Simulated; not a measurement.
# Bi6Cl2O8, PBE: a self-consistent calculation at fixed positions

Program: an electronic-structure code (development build), plane waves with its own PAW datasets. The cell is a slab in vacuum. It was generated, and needn't be a real material.

## Input

Lengths are in Å, energies in eV and positions fractional. Keys for the starting density, mixing and convergence are left out.

```yaml
crystal:
  lattice:
    - [5.69494, 0.0, 0.0]
    - [0.129679, 5.693732, 0.0]
    - [0.0, 0.0, 26.40077936]
  atoms:
    - { symbol: Bi, position: [0.12289, 0.8681, 0.62365827] }
    - { symbol: Bi, position: [0.682391, 0.381685, 0.60769896] }
    - { symbol: Bi, position: [0.624331, 0.817655, 0.51387878] }
    - { symbol: Bi, position: [0.082247, 0.394602, 0.36585413] }
    - { symbol: Bi, position: [0.761792, 0.885108, 0.35903506] }
    - { symbol: Bi, position: [0.1401, 0.341916, 0.51392827] }
    - { symbol: Cl, position: [0.628771, 0.293216, 0.43861527] }
    - { symbol: Cl, position: [0.156701, 0.89104, 0.43983014] }
    - { symbol: O, position: [0.414201, 0.094399, 0.54439974] }
    - { symbol: O, position: [0.955775, 0.128277, 0.3294991] }
    - { symbol: O, position: [0.397813, 0.115405, 0.67050091] }
    - { symbol: O, position: [0.348332, 0.575537, 0.5410361] }
    - { symbol: O, position: [0.99896, 0.188142, 0.57384391] }
    - { symbol: O, position: [0.974805, 0.565145, 0.66550654] }
    - { symbol: O, position: [0.856798, 0.021187, 0.66236081] }
    - { symbol: O, position: [0.895532, 0.671184, 0.56578444] }
kpoints:
  mp_grid: { grid: [3, 3, 1], shift: [0.5, 0.5, 0.0] }
magnetization:
  spin_polarized: false
scf:
  occupations: { method: fermi_dirac }
hamiltonian:
  pseudopotentials: { kind: paw }
  xc: pbe
basis:
  ecutwfc: 420
efield:
  axis: 3
  dipole_correction: true
  amplitude: -0.011
```

## Result

- Free energy: -81064.5702 eV per cell, -5066.5356 eV per atom (its zero depends on the PAW datasets)
- Energy extrapolated to zero smearing: -81064.3514 eV per cell
- Valence electrons: 152
- k-points at the start of the run: 5
- Spin: not polarised

Electrons near each atom are the smooth valence density's integral over a sphere (radii in Å: Bi 1.40, Cl 1.28, O 0.95). The spheres may overlap, only waves up to 11 Å⁻¹ are summed, and the values aren't ionic charges.

| Atom | Electrons |
|---|---|
| Bi 1 | 12.76 |
| Bi 2 | 12.49 |
| Bi 3 | 12.72 |
| Bi 4 | 12.86 |
| Bi 5 | 12.84 |
| Bi 6 | 13.09 |
| Cl 7 | 6.14 |
| Cl 8 | 6.15 |
| O 9 | 5.61 |
| O 10 | 5.77 |
| O 11 | 5.24 |
| O 12 | 5.71 |
| O 13 | 5.70 |
| O 14 | 5.37 |
| O 15 | 5.45 |
| O 16 | 5.61 |

Long-wave Fourier components of the smooth valence density, as its integral over the cell times exp(-iG·r), in electrons:

| h k l | d, Å | Re | Im |
|---|---|---|---|
| 0 0 1 | 26.401 | -118 | 13.2 |
| 0 0 2 | 13.200 | 42.5 | -21.2 |
| 0 0 3 | 8.800 | 19.1 | 23.0 |
| 0 0 4 | 6.600 | -31.3 | -21.7 |
| 0 1 0 | 5.694 | 7.79 | -6.97 |
| 1 0 0 | 5.694 | 25.4 | 6.56 |
| 0 1 1 | 5.566 | -4.99 | 4.04 |
| 0 1 -1 | 5.566 | -0.43 | 4.93 |
| 1 0 1 | 5.566 | -10.5 | -6.61 |
| 1 0 -1 | 5.566 | -18.6 | 1.61 |
| 0 0 5 | 5.280 | 3.96 | 19.9 |
| 0 1 2 | 5.228 | -4.56 | 2.10 |
| 0 1 -2 | 5.228 | -9.58 | -1.14 |
| 1 0 2 | 5.228 | -12.8 | -2.68 |

This state isn't known to be the ground state.
